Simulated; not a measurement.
# TiPbO3, PBE +U: a self-consistent calculation at fixed positions

Program: an electronic-structure code (development build), plane waves with its own PAW datasets. The cell is strained, with displaced atoms. It was generated, and needn't be a real material.

## Input

Lengths are in Å, energies in eV and positions fractional. Keys for the starting density, mixing and convergence are left out.

```yaml
crystal:
  lattice:
    - [3.734617, 0.078984, -0.052565]
    - [0.078984, 3.986005, -0.025435]
    - [-0.055944, -0.027069, 4.258645]
  atoms:
    - { symbol: Ti, position: [0.99483, 0.002868, 0.034234] }
    - { symbol: Pb, position: [0.506005, 0.500878, 0.505808] }
    - { symbol: O, position: [0.999219, 0.005402, 0.607152] }
    - { symbol: O, position: [0.500326, 0.002903, 0.115937] }
    - { symbol: O, position: [0.994474, 0.497507, 0.108559] }
kpoints:
  mp_grid: { grid: [5, 5, 4], shift: [0.5, 0.0, 0.5] }
magnetization:
  spin_polarized: true
scf:
  occupations: { method: cold, width: 0.0332 }
hamiltonian:
  pseudopotentials: { kind: paw }
  xc: pbe
  hubbard: { projectors: atomic, sites: [{ species: Ti, l: d, u_eff: 3.21 }] }
basis:
  ecutwfc: 420
```

## Result

- Free energy: -16108.6419 eV per cell, -3221.7284 eV per atom (its zero depends on the PAW datasets)
- Energy extrapolated to zero smearing: -16108.6419 eV per cell
- Valence electrons: 44
- k-points at the start of the run: 50
- Spin: collinear, with every site's spin moment under 0.01 μB

Electrons near each atom are the smooth valence density's integral over a sphere (radii in Å: Ti 1.40, Pb 1.40, O 0.95). The spheres may overlap, only waves up to 11 Å⁻¹ are summed, and the values aren't ionic charges.

| Atom | Electrons |
|---|---|
| Ti 1 | 11.99 |
| Pb 2 | 11.83 |
| O 3 | 5.67 |
| O 4 | 5.76 |
| O 5 | 5.69 |

Eigenvalues of the Hubbard occupation matrices (spin up; spin down):

- Ti 1 3d: 0.28 0.30 0.34 0.45 0.49; 0.28 0.30 0.34 0.45 0.49

Long-wave Fourier components of the smooth valence density, as the integral over the cell of the density times exp(-iG·r), in electrons:

| h k l | d, Å | Re | Im |
|---|---|---|---|
| 0 0 1 | 4.257 | 2.79 | -5.03 |
| 0 1 0 | 3.983 | 4.31 | -0.46 |
| 1 0 0 | 3.731 | 4.30 | 0.82 |
| 0 1 -1 | 2.926 | 10.6 | -1.02 |
| 0 1 1 | 2.892 | 10.4 | 0.67 |
| 1 0 -1 | 2.844 | 10.3 | -1.09 |
| 1 1 0 | 2.780 | 9.27 | -0.46 |
| 1 0 1 | 2.769 | 10.3 | 1.20 |
| 1 -1 0 | 2.670 | 8.87 | 0.14 |
| 1 1 -1 | 2.358 | -8.51 | -5.84 |
| 1 1 1 | 2.298 | -8.16 | 6.28 |
| 1 -1 -1 | 2.273 | -7.96 | -5.66 |
| 1 -1 1 | 2.250 | -8.04 | 6.07 |
| 0 0 2 | 2.129 | 11.2 | -12.3 |

This state isn't known to be the ground state.
